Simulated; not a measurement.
# C2, r2SCANh: a self-consistent calculation at fixed positions

Program: an electronic-structure code (development build), plane waves with its own PAW datasets. The cell matches entry 9012296 of the Crystallography Open Database, at 1.025 times its volume per atom.

## Input

Lengths are in Å, energies in eV and positions fractional. Keys for the starting density, mixing and convergence are left out.

```yaml
crystal:
  lattice:
    - [0.0, 1.79791655, 1.79791655]
    - [1.79791655, 0.0, 1.79791655]
    - [1.79791655, 1.79791655, 0.0]
  atoms:
    - { symbol: C, position: [0.0, 0.0, 0.0] }
    - { symbol: C, position: [0.25, 0.25, 0.25] }
kpoints:
  mp_grid: { grid: [3, 3, 3], shift: [0, 0, 0] }
magnetization:
  spin_polarized: false
scf:
  occupations: { method: fermi_dirac }
hamiltonian:
  pseudopotentials: { kind: paw }
  xc: r2scanh
basis:
  ecutwfc: 500
```

## Result

The hybrid ran on the mesh above. Its free energy and density were then corrected to a 8×8×8 mesh, by adding the change that an r2SCAN run showed between the two meshes.

- Free energy: -503.0232 eV per cell, -251.5116 eV per atom (its zero depends on the PAW datasets)
- Valence electrons: 8
- k-points at the start of the run: 4
- Spin: not polarised

Electrons near each atom are the smooth valence density's integral over a sphere (radii in Å: C 1.06). The spheres may overlap, only waves up to 11 Å⁻¹ are summed, and the values aren't ionic charges.

| Atom | Electrons |
|---|---|
| C 1 | 4.65 |
| C 2 | 4.65 |

Long-wave Fourier components of the smooth valence density, as its integral over the cell times exp(-iG·r), in electrons:

| h k l | d, Å | Re | Im |
|---|---|---|---|
| 0 0 1 | 2.076 | 1.39 | -1.39 |
| 0 1 0 | 2.076 | 1.39 | -1.39 |
| 1 0 0 | 2.076 | 1.39 | -1.39 |
| 1 1 1 | 2.076 | 1.39 | 1.39 |
| 0 1 -1 | 1.271 | 0.38 | 0.00 |
| 1 0 -1 | 1.271 | 0.38 | 0.00 |
| 1 1 2 | 1.271 | 0.38 | 0.00 |
| 1 2 1 | 1.271 | 0.38 | 0.00 |
| 1 -1 0 | 1.271 | 0.38 | 0.00 |
| 2 1 1 | 1.271 | 0.38 | 0.00 |
| 0 1 2 | 1.084 | -0.02 | -0.02 |
| 0 2 1 | 1.084 | -0.02 | -0.02 |
| 1 0 2 | 1.084 | -0.02 | -0.02 |
| 1 1 -1 | 1.084 | -0.02 | 0.02 |

This state isn't known to be the ground state.
